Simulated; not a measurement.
# Ru4La2, a composed functional: a self-consistent calculation at fixed positions

Program: an electronic-structure code (development build), plane waves with its own PAW datasets. The cell matches entry 1523459 of the Crystallography Open Database, at 1.035 times its volume per atom.

## Input

Lengths are in Å, energies in eV and positions fractional. Keys for the starting density, mixing and convergence are left out.

```yaml
crystal:
  lattice:
    - [0.0, 3.899513, 3.899513]
    - [3.899513, 0.0, 3.899513]
    - [3.899513, 3.899513, 0.0]
  atoms:
    - { symbol: Ru, position: [0.625, 0.625, 0.625] }
    - { symbol: Ru, position: [0.125, 0.625, 0.625] }
    - { symbol: Ru, position: [0.625, 0.625, 0.125] }
    - { symbol: Ru, position: [0.625, 0.125, 0.625] }
    - { symbol: La, position: [0.0, 0.0, 0.0] }
    - { symbol: La, position: [0.25, 0.25, 0.25] }
kpoints:
  mp_grid: { grid: [4, 4, 4], shift: [0.0, 0.0, 0.0] }
magnetization:
  spin_polarized: false
scf:
  occupations: { method: cold, width: 0.0286 }
  lower_state_search: "off"
hamiltonian:
  pseudopotentials: { kind: paw }
  xc: { exchange: r2scan, correlation: pbesol }
basis:
  ecutwfc: 500
```

## Result

- Free energy: -36143.2126 eV per cell, -6023.8688 eV per atom (its zero depends on the PAW datasets)
- Energy extrapolated to zero smearing: -36143.2120 eV per cell
- Valence electrons: 86
- k-points at the start of the run: 8
- Spin: not polarised

Electrons near each atom are the smooth valence density's integral over a sphere (radii in Å: Ru 1.40, La 1.40). The spheres may overlap, only waves up to 11 Å⁻¹ are summed, and the values aren't ionic charges.

| Atom | Electrons |
|---|---|
| Ru 1 | 15.15 |
| Ru 2 | 15.15 |
| Ru 3 | 15.15 |
| Ru 4 | 15.15 |
| La 5 | 8.34 |
| La 6 | 8.34 |

Long-wave Fourier components of the smooth valence density, as its integral over the cell times exp(-iG·r), in electrons:

| h k l | d, Å | Re | Im |
|---|---|---|---|
| 0 0 1 | 4.503 | -11.2 | 11.2 |
| 0 1 0 | 4.503 | -11.2 | 11.2 |
| 1 0 0 | 4.503 | -11.2 | 11.2 |
| 1 1 1 | 4.503 | -11.2 | -11.2 |
| 0 1 -1 | 2.757 | 6.60 | 0.00 |
| 1 0 -1 | 2.757 | 6.60 | 0.00 |
| 1 1 2 | 2.757 | 6.60 | 0.00 |
| 1 2 1 | 2.757 | 6.60 | 0.00 |
| 1 -1 0 | 2.757 | 6.60 | 0.00 |
| 2 1 1 | 2.757 | 6.60 | 0.00 |
| 0 1 2 | 2.352 | 12.9 | 12.9 |
| 0 2 1 | 2.352 | 12.9 | 12.9 |
| 1 0 2 | 2.352 | 12.9 | 12.9 |
| 1 1 -1 | 2.352 | 12.9 | -12.9 |

This state isn't known to be the ground state.
